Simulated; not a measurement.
# B3N6NaSr4, r2SCAN: a self-consistent calculation at fixed positions

Program: an electronic-structure code (development build), plane waves with its own PAW datasets. The cell is a known structure type with other elements put in, at an estimated volume, with no exact symmetry. It was generated, and needn't be a real material.

## Input

Lengths are in Å, energies in eV and positions fractional. Keys for the starting density, mixing and convergence are left out.

```yaml
crystal:
  lattice:
    - [-3.88721063, 3.79244973, 3.77187733]
    - [3.85376745, -3.79372811, 3.73971354]
    - [3.79265403, 3.69917151, -3.77315672]
  atoms:
    - { symbol: B, position: [0.000694, 0.493469, 0.500969] }
    - { symbol: B, position: [0.498344, 0.999969, 0.495543] }
    - { symbol: B, position: [0.509462, 0.500561, 0.996302] }
    - { symbol: "N", position: [0.009196, 0.326714, 0.330248] }
    - { symbol: "N", position: [0.323739, 0.997459, 0.325506] }
    - { symbol: "N", position: [0.009093, 0.680837, 0.680556] }
    - { symbol: "N", position: [0.679983, 0.004931, 0.686099] }
    - { symbol: "N", position: [0.325157, 0.318117, 0.994945] }
    - { symbol: "N", position: [0.673834, 0.675761, 0.992416] }
    - { symbol: Na, position: [0.001841, 0.999072, 0.001567] }
    - { symbol: Sr, position: [0.499111, 0.497691, 0.49974] }
    - { symbol: Sr, position: [0.508504, 0.997776, 0.000902] }
    - { symbol: Sr, position: [0.99815, 0.002753, 0.489796] }
    - { symbol: Sr, position: [0.005298, 0.50391, 0.996349] }
kpoints:
  mp_grid: { grid: [4, 4, 4], shift: [0.0, 0.5, 0.5] }
magnetization:
  spin_polarized: false
scf:
  occupations: { method: gaussian, width: 0.0476 }
  lower_state_search: "off"
hamiltonian:
  pseudopotentials: { kind: paw }
  xc: r2scan
basis:
  ecutwfc: 500
```

## Result

- Free energy: -18504.8717 eV per cell, -1321.7765 eV per atom (its zero depends on the PAW datasets)
- Energy extrapolated to zero smearing: -18504.8717 eV per cell
- Valence electrons: 88
- k-points at the start of the run: 32
- Spin: not polarised

Electrons near each atom are the smooth valence density's integral over a sphere (radii in Å: B 1.15, N 1.02, Na 1.40, Sr 1.40). The spheres may overlap, only waves up to 11 Å⁻¹ are summed, and the values aren't ionic charges.

| Atom | Electrons |
|---|---|
| B 1 | 4.38 |
| B 2 | 4.53 |
| B 3 | 4.51 |
| N 4 | 5.14 |
| N 5 | 5.19 |
| N 6 | 5.07 |
| N 7 | 5.07 |
| N 8 | 5.06 |
| N 9 | 5.19 |
| Na 10 | 8.52 |
| Sr 11 | 8.05 |
| Sr 12 | 8.06 |
| Sr 13 | 8.06 |
| Sr 14 | 8.05 |

Long-wave Fourier components of the smooth valence density, as its integral over the cell times exp(-iG·r), in electrons:

| h k l | d, Å | Re | Im |
|---|---|---|---|
| 1 -1 0 | 5.418 | 6.77 | 0.54 |
| 1 0 -1 | 5.382 | 6.73 | 0.95 |
| 0 1 0 | 5.334 | 7.00 | -0.04 |
| 0 1 -1 | 5.305 | 7.05 | 1.56 |
| 1 0 0 | 5.302 | 6.78 | -0.31 |
| 0 0 1 | 5.284 | 6.97 | 0.27 |
| 1 -1 -1 | 3.822 | 0.47 | 0.34 |
| 1 1 -1 | 3.756 | 0.47 | 0.75 |
| 1 -1 1 | 3.745 | 0.45 | -0.60 |
| 2 -1 -1 | 3.136 | -6.11 | 0.20 |
| 1 -2 0 | 3.118 | -5.68 | 0.69 |
| 2 -1 0 | 3.099 | -5.85 | 0.35 |
| 2 0 -1 | 3.095 | -5.60 | -0.67 |
| 1 -2 1 | 3.091 | -5.01 | 0.23 |

This state isn't known to be the ground state.
